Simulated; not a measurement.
# O4Cl2Cd2Tl2, PBE: a self-consistent calculation at fixed positions

Program: an electronic-structure code (development build), plane waves with its own PAW datasets. The cell is a known structure type with other elements put in, then strained and with its atoms displaced. It was generated, and needn't be a real material.

## Input

Lengths are in Å, energies in eV and positions fractional. Keys for the starting density, mixing and convergence are left out.

```yaml
crystal:
  lattice:
    - [7.688364, 0.136499, -0.141111]
    - [0.07447, 3.96548, 0.106342]
    - [-1.337524, 0.130729, 6.021043]
  atoms:
    - { symbol: O, position: [0.861632, 0.256617, 0.515278] }
    - { symbol: O, position: [0.133699, 0.740201, 0.485073] }
    - { symbol: O, position: [0.398792, 0.254594, 0.566742] }
    - { symbol: O, position: [0.599167, 0.749815, 0.451576] }
    - { symbol: Cl, position: [0.817524, 0.745048, 0.04451] }
    - { symbol: Cl, position: [0.182308, 0.238735, 0.95728] }
    - { symbol: Cd, position: [0.90763, 0.748694, 0.661887] }
    - { symbol: Cd, position: [0.095375, 0.245836, 0.345059] }
    - { symbol: Tl, position: [0.595393, 0.252741, 0.309871] }
    - { symbol: Tl, position: [0.403457, 0.744388, 0.688764] }
kpoints:
  mp_grid: { grid: [3, 5, 3], shift: [0.5, 0.5, 0.0] }
magnetization:
  spin_polarized: false
scf:
  occupations: { method: fermi_dirac }
  lower_state_search: "off"
hamiltonian:
  pseudopotentials: { kind: paw }
  xc: pbe
basis:
  ecutwfc: 420
```

## Result

- Free energy: -43822.1015 eV per cell, -4382.2101 eV per atom (its zero depends on the PAW datasets)
- Energy extrapolated to zero smearing: -43822.0655 eV per cell
- Valence electrons: 104
- k-points at the start of the run: 23
- Spin: not polarised

Electrons near each atom are the smooth valence density's integral over a sphere (radii in Å: O 0.95, Cl 1.28, Cd 1.40, Tl 1.40). The spheres may overlap, only waves up to 11 Å⁻¹ are summed, and the values aren't ionic charges.

| Atom | Electrons |
|---|---|
| O 1 | 5.64 |
| O 2 | 5.64 |
| O 3 | 5.60 |
| O 4 | 5.58 |
| Cl 5 | 6.15 |
| Cl 6 | 6.15 |
| Cd 7 | 18.74 |
| Cd 8 | 18.76 |
| Tl 9 | 11.28 |
| Tl 10 | 11.34 |

Long-wave Fourier components of the smooth valence density, as its integral over the cell times exp(-iG·r), in electrons:

| h k l | d, Å | Re | Im |
|---|---|---|---|
| 1 0 0 | 7.468 | 15.4 | -0.30 |
| 0 0 1 | 5.989 | -37.7 | 0.95 |
| 1 0 -1 | 5.327 | -2.70 | 0.31 |
| 1 0 1 | 4.212 | -5.49 | 0.38 |
| 0 1 0 | 3.959 | -0.66 | 0.01 |
| 2 0 0 | 3.734 | 13.1 | -0.19 |
| 2 0 -1 | 3.570 | 24.1 | 0.15 |
| 1 1 0 | 3.569 | -13.2 | -0.18 |
| 1 -1 0 | 3.431 | 13.7 | -0.71 |
| 0 1 1 | 3.387 | -31.2 | -0.21 |
| 0 1 -1 | 3.225 | 31.8 | 0.73 |
| 1 -1 -1 | 3.198 | -6.03 | -0.90 |
| 1 1 -1 | 3.157 | 6.77 | 0.47 |
| 1 0 -2 | 3.038 | -7.33 | -1.02 |

This state isn't known to be the ground state.
